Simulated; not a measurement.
# PbRbF6, a composed functional: a self-consistent calculation at fixed positions

Program: an electronic-structure code (development build), plane waves with its own PAW datasets. The cell is a known structure type with other elements put in, then strained and with its atoms displaced. It was generated, and needn't be a real material.

## Input

Lengths are in Å, energies in eV and positions fractional. Keys for the starting density, mixing and convergence are left out.

```yaml
crystal:
  lattice:
    - [3.893769, 2.226078, 2.687636]
    - [-3.885306, 2.238708, 2.664534]
    - [0.015169, -4.428114, 2.64503]
  atoms:
    - { symbol: Pb, position: [0.007965, 0.993159, 0.995027] }
    - { symbol: Rb, position: [0.514521, 0.497858, 0.501867] }
    - { symbol: F, position: [0.725857, 0.793906, 0.101217] }
    - { symbol: F, position: [0.114196, 0.71841, 0.798006] }
    - { symbol: F, position: [0.78567, 0.106072, 0.713425] }
    - { symbol: F, position: [0.288617, 0.209162, 0.897279] }
    - { symbol: F, position: [0.898382, 0.283957, 0.207885] }
    - { symbol: F, position: [0.216932, 0.89566, 0.294635] }
kpoints:
  mp_grid: { grid: [4, 4, 4], shift: [0.0, 0.5, 0.0] }
magnetization:
  spin_polarized: false
scf:
  occupations: { method: methfessel_paxton, width: 0.0387 }
  lower_state_search: "off"
hamiltonian:
  pseudopotentials: { kind: paw }
  xc: { exchange: { rpw86: 0.48, b88: 0.52 }, correlation: pbe }
basis:
  ecutwfc: 420
```

## Result

- Free energy: -20131.0761 eV per cell, -2516.3845 eV per atom (its zero depends on the PAW datasets)
- Energy extrapolated to zero smearing: -20131.0753 eV per cell
- Valence electrons: 65
- k-points at the start of the run: 32
- Spin: not polarised

Electrons near each atom are the smooth valence density's integral over a sphere (radii in Å: Pb 1.40, Rb 1.40, F 0.96). The spheres may overlap, only waves up to 11 Å⁻¹ are summed, and the values aren't ionic charges.

| Atom | Electrons |
|---|---|
| Pb 1 | 13.38 |
| Rb 2 | 7.44 |
| F 3 | 6.74 |
| F 4 | 6.77 |
| F 5 | 6.70 |
| F 6 | 6.72 |
| F 7 | 6.69 |
| F 8 | 6.70 |

Long-wave Fourier components of the smooth valence density, as its integral over the cell times exp(-iG·r), in electrons:

| h k l | d, Å | Re | Im |
|---|---|---|---|
| 1 0 0 | 5.164 | 14.4 | -0.23 |
| 0 1 0 | 5.147 | 15.1 | 0.28 |
| 0 0 1 | 5.095 | 14.8 | 0.46 |
| 1 -1 0 | 3.889 | 10.6 | -1.47 |
| 0 1 -1 | 3.862 | 11.0 | 0.23 |
| 1 0 -1 | 3.851 | 11.5 | -0.41 |
| 1 1 0 | 3.442 | 15.8 | -0.17 |
| 1 0 1 | 3.438 | 16.0 | -1.02 |
| 0 1 1 | 3.420 | 15.2 | 0.73 |
| 1 -1 1 | 3.101 | 9.99 | -0.29 |
| 1 1 -1 | 3.084 | 9.46 | 0.30 |
| 1 -1 -1 | 3.082 | 9.87 | -0.37 |
| 1 1 1 | 2.666 | -20.4 | 1.67 |
| 2 0 0 | 2.582 | -6.55 | -0.44 |

This state isn't known to be the ground state.
